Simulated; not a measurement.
# Ag5Sr, PBE: a self-consistent calculation at fixed positions

Program: an electronic-structure code (development build), plane waves with its own PAW datasets. The cell matches entry 1509929 of the Crystallography Open Database, at 1.038 times its volume per atom.

## Input

Lengths are in Å, energies in eV and positions fractional. Keys for the starting density, mixing and convergence are left out.

```yaml
crystal:
  lattice:
    - [2.872625, 4.975528, 0.0]
    - [-2.872625, 4.975528, 0.0]
    - [0.0, 0.0, 4.676178]
  atoms:
    - { symbol: Ag, position: [0.3333, 0.3334, 0.0] }
    - { symbol: Ag, position: [0.6666, 0.6667, 0.0] }
    - { symbol: Ag, position: [0.5, 0.5, 0.5] }
    - { symbol: Ag, position: [0.5, 0.0, 0.5] }
    - { symbol: Ag, position: [0.0, 0.5, 0.5] }
    - { symbol: Sr, position: [0.0, 0.0, 0.0] }
kpoints:
  mp_grid: { grid: [4, 4, 4], shift: [0.0, 0.0, 0.5] }
magnetization:
  spin_polarized: false
scf:
  occupations: { method: fermi_dirac }
  lower_state_search: "off"
hamiltonian:
  pseudopotentials: { kind: paw }
  xc: pbe
basis:
  ecutwfc: 420
```

## Result

- Free energy: -41498.0896 eV per cell, -6916.3483 eV per atom (its zero depends on the PAW datasets)
- Energy extrapolated to zero smearing: -41498.0390 eV per cell
- Valence electrons: 105
- k-points at the start of the run: 14
- Spin: not polarised

Electrons near each atom are the smooth valence density's integral over a sphere (radii in Å: Ag 1.40, Sr 1.40). The spheres may overlap, only waves up to 11 Å⁻¹ are summed, and the values aren't ionic charges.

| Atom | Electrons |
|---|---|
| Ag 1 | 18.07 |
| Ag 2 | 18.07 |
| Ag 3 | 18.07 |
| Ag 4 | 18.07 |
| Ag 5 | 18.07 |
| Sr 6 | 7.98 |

Long-wave Fourier components of the smooth valence density, as its integral over the cell times exp(-iG·r), in electrons:

| h k l | d, Å | Re | Im |
|---|---|---|---|
| 0 1 0 | 4.976 | -25.4 | 0.01 |
| 1 0 0 | 4.976 | -25.4 | -0.01 |
| 1 1 0 | 4.976 | -25.4 | 0.00 |
| 0 0 1 | 4.676 | -9.04 | 0.00 |
| 0 1 1 | 3.408 | 5.27 | 0.00 |
| 0 1 -1 | 3.408 | 5.27 | 0.00 |
| 1 0 1 | 3.408 | 5.27 | 0.00 |
| 1 0 -1 | 3.408 | 5.27 | 0.00 |
| 1 1 1 | 3.408 | 5.28 | 0.00 |
| 1 1 -1 | 3.408 | 5.28 | 0.00 |
| 1 -1 0 | 2.873 | 16.5 | 0.02 |
| 1 2 0 | 2.873 | 16.5 | -0.01 |
| 2 1 0 | 2.873 | 16.5 | 0.01 |
| 0 2 0 | 2.488 | 25.1 | 0.01 |

This state isn't known to be the ground state.
